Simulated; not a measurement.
# Ba2Ti2O6, r2SCAN +U: a self-consistent calculation at fixed positions

Program: an electronic-structure code (development build), plane waves with its own PAW datasets. The cell matches entry 9016638 of the Crystallography Open Database, at 0.982 times its volume per atom.

## Input

Lengths are in Å, energies in eV and positions fractional. Keys for the starting density, mixing and convergence are left out.

```yaml
crystal:
  lattice:
    - [-3.96299909, 2.8201856, 2.8276397]
    - [0.0, -2.8201856, 2.8276397]
    - [-3.96299909, -2.8201856, -2.8276397]
  atoms:
    - { symbol: Ba, position: [0.0, 0.0, 0.0] }
    - { symbol: Ba, position: [0.5, 0.0, 0.5] }
    - { symbol: Ti, position: [0.00845, 0.5169, 0.49155] }
    - { symbol: Ti, position: [0.50845, 0.5169, 0.99155] }
    - { symbol: O, position: [0.2005, 0.401, 0.7995] }
    - { symbol: O, position: [0.7005, 0.401, 0.2995] }
    - { symbol: O, position: [0.0023, 0.9926, 0.4977] }
    - { symbol: O, position: [0.5023, 0.9926, 0.9977] }
    - { symbol: O, position: [0.2463, 0.5046, 0.2537] }
    - { symbol: O, position: [0.7463, 0.5046, 0.7537] }
kpoints:
  mp_grid: { grid: [3, 5, 3], shift: [0.0, 0.0, 0.0] }
magnetization:
  spin_polarized: true
scf:
  occupations: { method: fermi_dirac }
hamiltonian:
  pseudopotentials: { kind: paw }
  xc: r2scan
  hubbard:
    projectors: all-electron-ortho-atomic
    sites: [{ species: Ti, l: d, u_eff: 5.21 }]
basis:
  ecutwfc: 500
```

## Result

- Free energy: -20356.6379 eV per cell, -2035.6638 eV per atom (its zero depends on the PAW datasets)
- Energy extrapolated to zero smearing: -20356.6379 eV per cell
- Valence electrons: 80
- k-points at the start of the run: 16
- Spin: collinear, with every site's spin moment under 0.01 μB

Electrons near each atom are the smooth valence density's integral over a sphere (radii in Å: Ba 1.40, Ti 1.40, O 0.95). The spheres may overlap, only waves up to 11 Å⁻¹ are summed, and the values aren't ionic charges.

| Atom | Electrons |
|---|---|
| Ba 1 | 7.54 |
| Ba 2 | 7.54 |
| Ti 3 | 11.48 |
| Ti 4 | 11.48 |
| O 5 | 5.77 |
| O 6 | 5.77 |
| O 7 | 5.78 |
| O 8 | 5.78 |
| O 9 | 5.78 |
| O 10 | 5.78 |

Long-wave Fourier components of the smooth valence density, as its integral over the cell times exp(-iG·r), in electrons:

| h k l | d, Å | Re | Im |
|---|---|---|---|
| 0 1 0 | 3.994 | -14.8 | -3.46 |
| 1 0 -1 | 3.994 | -14.8 | -3.46 |
| 1 0 1 | 3.963 | -16.8 | 0.00 |
| 1 1 -1 | 2.828 | 4.53 | 5.19 |
| 1 -1 -1 | 2.820 | 10.8 | 0.00 |
| 0 0 2 | 2.813 | 12.3 | 7.21 |
| 1 1 1 | 2.813 | 12.3 | -7.21 |
| 1 -1 1 | 2.813 | 12.3 | 7.21 |
| 2 0 0 | 2.813 | 12.3 | -7.21 |
| 0 1 -2 | 2.302 | 9.65 | 9.69 |
| 2 1 0 | 2.302 | 9.65 | 9.69 |
| 0 1 2 | 2.298 | 14.2 | 0.00 |
| 2 -1 0 | 2.298 | 14.2 | 0.00 |
| 0 2 0 | 1.997 | 25.2 | 4.12 |

This state isn't known to be the ground state.
